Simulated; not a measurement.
# Cu2Sc2O4, r2SCAN: a self-consistent calculation at fixed positions

Program: an electronic-structure code (development build), plane waves with its own PAW datasets. The cell matches entry 4000157 of the Crystallography Open Database, at 0.972 times its volume per atom.

## Input

Lengths are in Å, energies in eV and positions fractional. Keys for the starting density, mixing and convergence are left out.

```yaml
crystal:
  lattice:
    - [3.18604299, 0.0, 0.0]
    - [-1.59302149, 2.75919663, 0.0]
    - [0.0, 0.0, 11.30167099]
  atoms:
    - { symbol: Cu, position: [0.3333, 0.6667, 0.25] }
    - { symbol: Cu, position: [0.6666, 0.3333, 0.75] }
    - { symbol: Sc, position: [0.0, 0.0, 0.0] }
    - { symbol: Sc, position: [0.0, 0.0, 0.5] }
    - { symbol: O, position: [0.3333, 0.6667, 0.08941] }
    - { symbol: O, position: [0.6666, 0.3333, 0.58941] }
    - { symbol: O, position: [0.3333, 0.6667, 0.41059] }
    - { symbol: O, position: [0.6667, 0.3334, 0.91059] }
kpoints:
  mp_grid: { grid: [6, 6, 2], shift: [0.0, 0.0, 0.0] }
magnetization:
  spin_polarized: true
scf:
  occupations: { method: fermi_dirac }
hamiltonian:
  pseudopotentials: { kind: paw }
  xc: r2scan
basis:
  ecutwfc: 500
```

## Result

- Free energy: -19828.3367 eV per cell, -2478.5421 eV per atom (its zero depends on the PAW datasets)
- Energy extrapolated to zero smearing: -19828.3367 eV per cell
- Valence electrons: 84
- k-points at the start of the run: 40
- Spin: collinear, with every site's spin moment under 0.01 μB

Electrons near each atom are the smooth valence density's integral over a sphere (radii in Å: Cu 1.40, Sc 1.40, O 0.95). The spheres may overlap, only waves up to 11 Å⁻¹ are summed, and the values aren't ionic charges.

| Atom | Electrons |
|---|---|
| Cu 1 | 19.12 |
| Cu 2 | 19.12 |
| Sc 3 | 10.04 |
| Sc 4 | 10.04 |
| O 5 | 5.84 |
| O 6 | 5.84 |
| O 7 | 5.84 |
| O 8 | 5.84 |

Long-wave Fourier components of the smooth valence density, as its integral over the cell times exp(-iG·r), in electrons:

| h k l | d, Å | Re | Im |
|---|---|---|---|
| 0 0 2 | 5.651 | -7.13 | 0.00 |
| 0 0 4 | 2.825 | 29.6 | 0.00 |
| 0 1 0 | 2.759 | -10.9 | 0.00 |
| 1 0 0 | 2.759 | -10.9 | -0.01 |
| 1 -1 0 | 2.759 | -10.9 | -0.01 |
| 0 1 1 | 2.680 | 31.5 | 0.00 |
| 0 1 -1 | 2.680 | -31.5 | 0.00 |
| 1 0 1 | 2.680 | -31.5 | -0.01 |
| 1 0 -1 | 2.680 | 31.5 | 0.01 |
| 1 -1 1 | 2.680 | 31.5 | 0.01 |
| 1 -1 -1 | 2.680 | -31.5 | -0.01 |
| 0 1 2 | 2.479 | 20.3 | 0.00 |
| 0 1 -2 | 2.479 | 20.3 | 0.00 |
| 1 0 2 | 2.479 | 20.3 | 0.01 |

This state isn't known to be the ground state.
